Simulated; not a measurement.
# LiIrF6, PBE with spin-orbit coupling: a self-consistent calculation at fixed positions

Program: an electronic-structure code (development build), plane waves with its own PAW datasets. The cell matches entry 1531409 of the Crystallography Open Database, at 0.993 times its volume per atom.

## Input

Lengths are in Å, energies in eV and positions fractional. Keys for the starting density, mixing and convergence are left out.

```yaml
crystal:
  lattice:
    - [2.524756, 4.373005, 0.0]
    - [-2.524756, 4.373005, 0.0]
    - [-2.524756, 1.457665, 4.53126]
  atoms:
    - { symbol: Li, position: [0.5, 0.0, 0.5] }
    - { symbol: Ir, position: [0.0, 0.0, 0.0] }
    - { symbol: F, position: [0.238, 0.1248, 0.7609] }
    - { symbol: F, position: [0.6372, 0.4771, 0.7609] }
    - { symbol: F, position: [0.8857, 0.8763, 0.7609] }
    - { symbol: F, position: [0.762, 0.8752, 0.2391] }
    - { symbol: F, position: [0.3628, 0.5229, 0.2391] }
    - { symbol: F, position: [0.1143, 0.1237, 0.2391] }
kpoints:
  mp_grid: { grid: [4, 5, 4], shift: [0.0, 0.0, 0.0] }
magnetization:
  noncollinear: true
  spin_orbit: true
scf:
  occupations: { method: fermi_dirac }
hamiltonian:
  pseudopotentials: { kind: paw_fr }
  xc: pbe
basis:
  ecutwfc: 420
```

## Result

- Free energy: -17020.9445 eV per cell, -2127.6181 eV per atom (its zero depends on the PAW datasets)
- Energy extrapolated to zero smearing: -17020.8968 eV per cell
- Valence electrons: 62
- k-points at the start of the run: 42
- Spin: spinor wavefunctions, with every site's spin moment under 0.01 μB

Electrons near each atom are the smooth valence density's integral over a sphere (radii in Å: Li 1.40, Ir 1.40, F 0.96). The spheres may overlap, only waves up to 11 Å⁻¹ are summed, and the values aren't ionic charges.

| Atom | Electrons |
|---|---|
| Li 1 | 3.29 |
| Ir 2 | 17.05 |
| F 3 | 6.73 |
| F 4 | 6.73 |
| F 5 | 6.73 |
| F 6 | 6.73 |
| F 7 | 6.73 |
| F 8 | 6.73 |

Long-wave Fourier components of the smooth valence density, as its integral over the cell times exp(-iG·r), in electrons:

| h k l | d, Å | Re | Im |
|---|---|---|---|
| 0 0 1 | 4.531 | 13.1 | 0.00 |
| 1 1 0 | 4.163 | 12.2 | 0.00 |
| 0 1 1 | 4.163 | 12.2 | 0.00 |
| 1 0 0 | 4.163 | 12.2 | 0.00 |
| 0 1 0 | 3.678 | 18.3 | 0.00 |
| 1 0 -1 | 3.678 | 18.3 | 0.00 |
| 1 1 1 | 3.678 | 18.3 | 0.00 |
| 1 1 -1 | 2.683 | 6.16 | 0.00 |
| 0 1 2 | 2.683 | 6.16 | 0.00 |
| 1 0 1 | 2.683 | 6.16 | 0.00 |
| 2 1 0 | 2.525 | -3.89 | 0.00 |
| 1 2 1 | 2.525 | -3.89 | 0.00 |
| 1 -1 -1 | 2.525 | -3.89 | 0.00 |
| 0 1 -1 | 2.309 | 4.48 | 0.00 |

A later search on this cell and these settings reached a state 3.5 meV per atom lower, so the state above isn't the ground state.
